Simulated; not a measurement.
# TeSrNi2, PBE: a self-consistent calculation at fixed positions

Program: an electronic-structure code (development build), plane waves with its own PAW datasets. The cell is a known structure type with other elements put in, then strained and with its atoms displaced. It was generated, and needn't be a real material.

## Input

Lengths are in Å, energies in eV and positions fractional. Keys for the starting density, mixing and convergence are left out.

```yaml
crystal:
  lattice:
    - [0.019945, 3.376182, 3.338952]
    - [3.336245, -0.002687, 3.361583]
    - [3.360133, 3.422702, -0.026575]
  atoms:
    - { symbol: Te, position: [0.481349, 0.499857, 0.521698] }
    - { symbol: Sr, position: [0.977411, 0.027195, 0.995736] }
    - { symbol: Ni, position: [0.276553, 0.275039, 0.213745] }
    - { symbol: Ni, position: [0.767821, 0.763324, 0.734622] }
kpoints:
  mp_grid: { grid: [5, 5, 5], shift: [0.0, 0.5, 0.5] }
magnetization:
  spin_polarized: false
scf:
  occupations: { method: fermi_dirac }
  lower_state_search: "off"
hamiltonian:
  pseudopotentials: { kind: paw }
  xc: pbe
basis:
  ecutwfc: 420
```

## Result

- Free energy: -22203.6233 eV per cell, -5550.9058 eV per atom (its zero depends on the PAW datasets)
- Energy extrapolated to zero smearing: -22203.5922 eV per cell
- Valence electrons: 62
- k-points at the start of the run: 63
- Spin: not polarised

Electrons near each atom are the smooth valence density's integral over a sphere (radii in Å: Te 1.40, Sr 1.40, Ni 1.38). The spheres may overlap, only waves up to 11 Å⁻¹ are summed, and the values aren't ionic charges.

| Atom | Electrons |
|---|---|
| Te 1 | 14.10 |
| Sr 2 | 8.28 |
| Ni 3 | 17.43 |
| Ni 4 | 17.42 |

Long-wave Fourier components of the smooth valence density, as its integral over the cell times exp(-iG·r), in electrons:

| h k l | d, Å | Re | Im |
|---|---|---|---|
| 0 0 1 | 3.925 | -3.18 | 2.03 |
| 0 1 0 | 3.888 | -6.45 | -0.91 |
| 1 1 1 | 3.885 | -5.29 | 0.20 |
| 1 0 0 | 3.854 | -6.04 | -0.33 |
| 1 0 1 | 3.400 | -13.2 | 0.05 |
| 1 1 0 | 3.363 | -12.2 | 8.47 |
| 0 1 1 | 3.338 | -13.3 | -3.35 |
| 0 1 -1 | 2.409 | 33.8 | -6.37 |
| 1 1 2 | 2.398 | 34.7 | 0.50 |
| 2 1 1 | 2.374 | 33.8 | -4.47 |
| 1 0 -1 | 2.370 | 33.1 | -4.91 |
| 1 2 1 | 2.368 | 33.8 | -5.87 |
| 1 -1 0 | 2.367 | 34.2 | 1.37 |
| 1 0 2 | 2.061 | -5.92 | 1.05 |

This state isn't known to be the ground state.
